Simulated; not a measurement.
# Sc2P2O8Sb, PBE: a self-consistent calculation at fixed positions

Program: an electronic-structure code (development build), plane waves with its own PAW datasets. The cell is a crystal's, with a point defect. It was generated, and needn't be a real material.

## Input

Lengths are in Å, energies in eV and positions fractional. Keys for the starting density, mixing and convergence are left out.

```yaml
crystal:
  lattice:
    - [-3.588235, 3.70914, 3.153776]
    - [3.749518, -3.653856, 3.27407]
    - [3.344373, 3.409994, -3.091036]
  atoms:
    - { symbol: Sc, position: [0.875619, 0.129266, 0.722107] }
    - { symbol: Sc, position: [0.110079, 0.861427, 0.260277] }
    - { symbol: P, position: [0.599357, 0.351721, 0.248652] }
    - { symbol: P, position: [0.400049, 0.627231, 0.756442] }
    - { symbol: O, position: [0.259158, 0.193623, 0.057058] }
    - { symbol: O, position: [0.204979, 0.641894, 0.924997] }
    - { symbol: O, position: [0.627851, 0.189631, 0.424619] }
    - { symbol: O, position: [0.208735, 0.277602, 0.584848] }
    - { symbol: O, position: [0.713809, 0.796161, 0.955283] }
    - { symbol: O, position: [0.776089, 0.713048, 0.409265] }
    - { symbol: O, position: [0.3483, 0.78539, 0.589] }
    - { symbol: O, position: [0.813418, 0.396217, 0.084958] }
    - { symbol: Sb, position: [0.178271, 0.459774, 0.363212] }
kpoints:
  mp_grid: { grid: [4, 4, 4], shift: [0.0, 0.0, 0.0] }
magnetization:
  spin_polarized: false
scf:
  occupations: { method: cold, width: 0.2546 }
  lower_state_search: "off"
hamiltonian:
  pseudopotentials: { kind: paw }
  xc: pbe
total_charge: 1
basis:
  ecutwfc: 420
```

## Result

- Free energy: -16811.1883 eV per cell, -1293.1683 eV per atom (its zero depends on the PAW datasets)
- Energy extrapolated to zero smearing: -16811.1980 eV per cell
- Valence electrons: 94
- k-points at the start of the run: 36
- Spin: not polarised

Electrons near each atom are the smooth valence density's integral over a sphere (radii in Å: Sc 1.40, P 1.39, O 0.95, Sb 1.40). The spheres may overlap, only waves up to 11 Å⁻¹ are summed, and the values aren't ionic charges.

| Atom | Electrons |
|---|---|
| Sc 1 | 9.28 |
| Sc 2 | 9.33 |
| P 3 | 6.88 |
| P 4 | 8.86 |
| O 5 | 5.72 |
| O 6 | 5.67 |
| O 7 | 5.75 |
| O 8 | 5.85 |
| O 9 | 5.81 |
| O 10 | 5.64 |
| O 11 | 6.15 |
| O 12 | 5.73 |
| Sb 13 | 14.94 |

Long-wave Fourier components of the smooth valence density, as its integral over the cell times exp(-iG·r), in electrons:

| h k l | d, Å | Re | Im |
|---|---|---|---|
| 1 -1 0 | 5.196 | -1.97 | 12.0 |
| 0 1 0 | 4.882 | -7.61 | -1.48 |
| 0 0 1 | 4.848 | -8.26 | -9.33 |
| 1 0 0 | 4.812 | 9.94 | -10.8 |
| 0 1 -1 | 4.717 | 2.39 | -4.80 |
| 1 0 -1 | 4.636 | 5.11 | 10.6 |
| 1 -1 1 | 3.553 | -15.9 | -6.34 |
| 1 -1 -1 | 3.537 | 19.8 | -7.82 |
| 1 1 -1 | 3.210 | -6.21 | -13.0 |
| 1 -2 0 | 2.951 | 2.42 | -7.52 |
| 1 -2 1 | 2.918 | -1.57 | 7.01 |
| 2 -1 0 | 2.905 | 9.13 | 4.82 |
| 2 -1 -1 | 2.861 | -11.0 | 0.97 |
| 0 1 1 | 2.839 | 0.97 | 9.19 |

This state isn't known to be the ground state.
